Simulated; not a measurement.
# Pr4Au2P4O2C, a composed functional: a self-consistent calculation at fixed positions

Program: an electronic-structure code (development build), plane waves with its own PAW datasets. The cell is a crystal's, with a point defect. It was generated, and needn't be a real material.

## Input

Lengths are in Å, energies in eV and positions fractional. Keys for the starting density, mixing and convergence are left out.

```yaml
crystal:
  lattice:
    - [0.021542, 4.292632, -0.014051]
    - [7.645202, -2.108008, 0.159069]
    - [-1.17881, 2.166076, -7.493581]
  atoms:
    - { symbol: Pr, position: [0.22854, 0.908007, 0.671665] }
    - { symbol: Pr, position: [0.89145, 0.04827, 0.301258] }
    - { symbol: Pr, position: [0.150084, 0.671963, 0.287947] }
    - { symbol: Pr, position: [0.742074, 0.367222, 0.748737] }
    - { symbol: Au, position: [0.418459, 0.716344, 0.879254] }
    - { symbol: Au, position: [0.549456, 0.289411, 0.131459] }
    - { symbol: P, position: [0.161622, 0.267952, 0.939673] }
    - { symbol: P, position: [0.877599, 0.716343, 0.019715] }
    - { symbol: P, position: [0.566845, 0.65814, 0.601012] }
    - { symbol: P, position: [0.537562, 0.38777, 0.443913] }
    - { symbol: O, position: [0.337502, 0.943055, 0.389457] }
    - { symbol: O, position: [0.724254, 0.060984, 0.621295] }
    - { symbol: C, position: [0.498393, 0.943907, 0.009007] }
kpoints:
  mp_grid: { grid: [5, 3, 3], shift: [0.5, 0.0, 0.5] }
magnetization:
  spin_polarized: false
scf:
  occupations: { method: fermi_dirac }
  lower_state_search: standard
hamiltonian:
  pseudopotentials: { kind: paw }
  xc: { exchange: r2scan, correlation: pbesol }
basis:
  ecutwfc: 500
```

## Result

- Free energy: -58632.1313 eV per cell, -4510.1639 eV per atom (its zero depends on the PAW datasets)
- Energy extrapolated to zero smearing: -58631.5643 eV per cell
- Valence electrons: 126
- k-points at the start of the run: 23
- Spin: not polarised

Electrons near each atom are the smooth valence density's integral over a sphere (radii in Å: Pr 1.40, Au 1.40, P 1.39, O 0.95, C 1.06). The spheres may overlap, only waves up to 11 Å⁻¹ are summed, and the values aren't ionic charges.

| Atom | Electrons |
|---|---|
| Pr 1 | 10.64 |
| Pr 2 | 10.38 |
| Pr 3 | 10.54 |
| Pr 4 | 10.48 |
| Au 5 | 18.79 |
| Au 6 | 17.97 |
| P 7 | 4.64 |
| P 8 | 4.83 |
| P 9 | 5.42 |
| P 10 | 4.77 |
| O 11 | 5.82 |
| O 12 | 5.72 |
| C 13 | 3.60 |

Long-wave Fourier components of the smooth valence density, as its integral over the cell times exp(-iG·r), in electrons:

| h k l | d, Å | Re | Im |
|---|---|---|---|
| 0 1 0 | 7.537 | 6.50 | 6.20 |
| 0 0 1 | 7.461 | 8.95 | 0.98 |
| 0 1 -1 | 5.843 | 0.23 | 1.65 |
| 0 1 1 | 4.888 | -24.0 | -4.64 |
| 1 0 0 | 4.033 | -23.3 | -1.91 |
| 1 -1 1 | 4.025 | -10.0 | -2.72 |
| 1 0 1 | 3.947 | -13.7 | -7.85 |
| 1 -1 0 | 3.913 | -18.8 | -6.95 |
| 0 2 0 | 3.768 | -16.6 | 6.11 |
| 0 0 2 | 3.731 | -12.6 | 1.30 |
| 0 2 -1 | 3.632 | -19.3 | 1.65 |
| 0 1 -2 | 3.606 | 22.6 | 4.33 |
| 1 1 0 | 3.282 | 28.7 | -1.14 |
| 1 -1 2 | 3.260 | -14.9 | 2.17 |

This state isn't known to be the ground state.
